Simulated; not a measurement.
# S4GeHgCu2, PBE: a self-consistent calculation at fixed positions

Program: an electronic-structure code (development build), plane waves with its own PAW datasets. The cell is disordered. It was generated, and needn't be a real material.

## Input

Lengths are in Å, energies in eV and positions fractional. Keys for the starting density, mixing and convergence are left out.

```yaml
crystal:
  lattice:
    - [5.069192, 0.437881, 0.00382]
    - [0.273877, 5.937789, 0.728887]
    - [-1.249265, -3.563558, 5.440587]
  atoms:
    - { symbol: S, position: [0.498377, 0.692561, 0.926013] }
    - { symbol: S, position: [0.935642, 0.389399, 0.871565] }
    - { symbol: S, position: [0.223506, 0.434876, 0.291041] }
    - { symbol: S, position: [0.70298, 0.834346, 0.671534] }
    - { symbol: Ge, position: [0.696393, 0.490168, 0.231219] }
    - { symbol: Hg, position: [0.158218, 0.949533, 0.566314] }
    - { symbol: Cu, position: [0.029484, 0.947809, 0.099647] }
    - { symbol: Cu, position: [0.592211, 0.08399, 0.382212] }
kpoints:
  mp_grid: { grid: [4, 4, 3], shift: [0.5, 0.5, 0.5] }
magnetization:
  spin_polarized: false
scf:
  occupations: { method: fermi_dirac }
  lower_state_search: "off"
hamiltonian:
  pseudopotentials: { kind: paw }
  xc: pbe
basis:
  ecutwfc: 420
```

## Result

- Free energy: -34962.7421 eV per cell, -4370.3428 eV per atom (its zero depends on the PAW datasets)
- Energy extrapolated to zero smearing: -34962.6444 eV per cell
- Valence electrons: 96
- k-points at the start of the run: 24
- Spin: not polarised

Electrons near each atom are the smooth valence density's integral over a sphere (radii in Å: S 1.32, Ge 1.40, Hg 1.40, Cu 1.40). The spheres may overlap, only waves up to 11 Å⁻¹ are summed, and the values aren't ionic charges.

| Atom | Electrons |
|---|---|
| S 1 | 4.98 |
| S 2 | 5.00 |
| S 3 | 5.11 |
| S 4 | 5.07 |
| Ge 5 | 12.52 |
| Hg 6 | 18.46 |
| Cu 7 | 17.97 |
| Cu 8 | 18.00 |

Long-wave Fourier components of the smooth valence density, as its integral over the cell times exp(-iG·r), in electrons:

| h k l | d, Å | Re | Im |
|---|---|---|---|
| 0 0 1 | 5.823 | -9.07 | -22.0 |
| 0 1 0 | 5.369 | 28.2 | 4.89 |
| 0 1 -1 | 5.208 | -7.23 | 4.76 |
| 1 0 0 | 4.945 | 6.70 | 4.98 |
| 1 0 -1 | 4.201 | 2.47 | -1.84 |
| 1 1 -1 | 4.027 | -0.74 | -2.13 |
| 1 1 0 | 3.696 | 18.3 | -5.02 |
| 1 -1 0 | 3.581 | 5.48 | -20.8 |
| 1 0 1 | 3.448 | 25.6 | 9.06 |
| 0 1 1 | 3.306 | -21.3 | 5.62 |
| 1 -1 1 | 3.264 | 7.54 | 5.94 |
| 0 1 -2 | 3.194 | 7.26 | 18.4 |
| 1 1 -2 | 3.028 | 25.4 | 28.7 |
| 0 2 -1 | 2.966 | 1.03 | 28.7 |

This state isn't known to be the ground state.
